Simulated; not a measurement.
# Ni2Si4, PBE: a self-consistent calculation at fixed positions

Program: an electronic-structure code (development build), plane waves with its own PAW datasets. The cell is a known structure type with other elements put in, at an estimated volume. It was generated, and needn't be a real material.

## Input

Lengths are in Å, energies in eV and positions fractional. Keys for the starting density, mixing and convergence are left out.

```yaml
crystal:
  lattice:
    - [0.0, 4.466212, 0.0]
    - [0.0, -2.233106, 4.120882]
    - [3.882967, 2.233106, 0.0]
  atoms:
    - { symbol: Ni, position: [0.0, 0.0, 0.0] }
    - { symbol: Ni, position: [0.25, 0.5, 0.5] }
    - { symbol: Si, position: [0.67, 0.0, 0.66] }
    - { symbol: Si, position: [0.33, 0.0, 0.34] }
    - { symbol: Si, position: [0.58, 0.5, 0.84] }
    - { symbol: Si, position: [0.92, 0.5, 0.16] }
kpoints:
  mp_grid: { grid: [5, 5, 5], shift: [0.0, 0.5, 0.0] }
magnetization:
  spin_polarized: false
scf:
  occupations: { method: gaussian, width: 0.2727 }
  lower_state_search: "off"
hamiltonian:
  pseudopotentials: { kind: paw }
  xc: pbe
basis:
  ecutwfc: 420
```

## Result

- Free energy: -14222.3398 eV per cell, -2370.3900 eV per atom (its zero depends on the PAW datasets)
- Energy extrapolated to zero smearing: -14222.2826 eV per cell
- Valence electrons: 52
- k-points at the start of the run: 27
- Spin: not polarised

Electrons near each atom are the smooth valence density's integral over a sphere (radii in Å: Ni 1.38, Si 1.40). The spheres may overlap, only waves up to 11 Å⁻¹ are summed, and the values aren't ionic charges.

| Atom | Electrons |
|---|---|
| Ni 1 | 18.09 |
| Ni 2 | 18.09 |
| Si 3 | 3.77 |
| Si 4 | 3.77 |
| Si 5 | 3.77 |
| Si 6 | 3.77 |

Long-wave Fourier components of the smooth valence density, as its integral over the cell times exp(-iG·r), in electrons:

| h k l | d, Å | Re | Im |
|---|---|---|---|
| 1 0 0 | 3.504 | 13.1 | -13.1 |
| 1 0 1 | 3.504 | 13.1 | 13.1 |
| 1 -1 0 | 3.504 | 13.1 | 13.1 |
| 1 -1 1 | 3.504 | 13.1 | -13.1 |
| 0 1 1 | 2.826 | 24.6 | 0.00 |
| 0 1 -1 | 2.826 | 24.6 | 0.00 |
| 1 1 0 | 2.240 | 11.2 | 11.2 |
| 1 1 1 | 2.240 | 11.2 | -11.2 |
| 1 -2 0 | 2.240 | 11.2 | -11.2 |
| 1 -2 1 | 2.240 | 11.2 | 11.2 |
| 1 0 2 | 2.161 | 11.5 | -11.5 |
| 1 0 -1 | 2.161 | 11.5 | 11.5 |
| 1 -1 2 | 2.161 | 11.5 | 11.5 |
| 1 -1 -1 | 2.161 | 11.5 | -11.5 |

This state isn't known to be the ground state.
